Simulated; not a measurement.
# CdW3, PBE: a self-consistent calculation at fixed positions

Program: an electronic-structure code (development build), plane waves with its own PAW datasets. The cell is a known structure type with other elements put in, at an estimated volume. It was generated, and needn't be a real material.

## Input

Lengths are in Å, energies in eV and positions fractional. Keys for the starting density, mixing and convergence are left out.

```yaml
crystal:
  lattice:
    - [5.141437, 0.0, 0.0]
    - [0.0, 5.141437, 0.0]
    - [0.0, 0.0, 5.141437]
  atoms:
    - { symbol: Cd, position: [0.0, 0.0, 0.0] }
    - { symbol: W, position: [0.5, 0.0, 0.5], spin: 1, spin_axis: [0.20688, -0.94644, 0.24792] }
    - { symbol: W, position: [0.0, 0.5, 0.5], spin: 1, spin_axis: [-0.49441, 0.57597, 0.65102] }
    - { symbol: W, position: [0.5, 0.5, 0.0], spin: 1, spin_axis: [-0.7277, -0.66267, 0.17695] }
kpoints:
  mp_grid: { grid: [4, 4, 4], shift: [0.5, 0.5, 0.5] }
magnetization:
  noncollinear: true
  spin_orbit: false
scf:
  occupations: { method: fermi_dirac }
hamiltonian:
  pseudopotentials: { kind: paw }
  xc: pbe
basis:
  ecutwfc: 420
```

## Result

- Free energy: -39393.8035 eV per cell, -9848.4509 eV per atom (its zero depends on the PAW datasets)
- Energy extrapolated to zero smearing: -39393.7068 eV per cell
- Valence electrons: 62
- k-points at the start of the run: 8
- Spin: spinor wavefunctions
- Total spin moment of the cell: about (0.0, 0.0, 0.0) μB

Electrons near each atom are the smooth valence density's integral over a sphere (radii in Å: Cd 1.40, W 1.40). The spheres may overlap, only waves up to 11 Å⁻¹ are summed, and the values aren't ionic charges. The spin moments are the program's own, under a smooth weight round each atom that overlaps its neighbours', so an atom can show some of a neighbour's spin and they needn't add up to the total.

| Atom | Electrons | Spin moment (x, y, z), μB |
|---|---|---|
| Cd 1 | 18.47 | 0.00, 0.00, 0.00 |
| W 2 | 11.72 | 1.37, -1.36, 0.00 |
| W 3 | 11.72 | 0.43, 1.81, -0.51 |
| W 4 | 11.72 | -1.80, -0.45, 0.51 |

Long-wave Fourier components of the smooth valence density, as its integral over the cell times exp(-iG·r), in electrons:

| h k l | d, Å | Re | Im |
|---|---|---|---|
| 0 0 1 | 5.141 | 6.21 | 0.00 |
| 0 1 0 | 5.141 | 6.21 | 0.00 |
| 1 0 0 | 5.141 | 6.21 | 0.00 |
| 0 1 1 | 3.635 | 6.35 | 0.00 |
| 0 1 -1 | 3.635 | 6.35 | 0.00 |
| 1 0 1 | 3.635 | 6.35 | 0.00 |
| 1 0 -1 | 3.635 | 6.35 | 0.00 |
| 1 1 0 | 3.635 | 6.35 | 0.00 |
| 1 -1 0 | 3.635 | 6.35 | 0.00 |
| 1 1 1 | 2.968 | 34.6 | 0.00 |
| 1 1 -1 | 2.968 | 34.6 | 0.00 |
| 1 -1 1 | 2.968 | 34.6 | 0.00 |
| 1 -1 -1 | 2.968 | 34.6 | 0.00 |
| 0 0 2 | 2.571 | 29.8 | 0.00 |

This state isn't known to be the ground state.
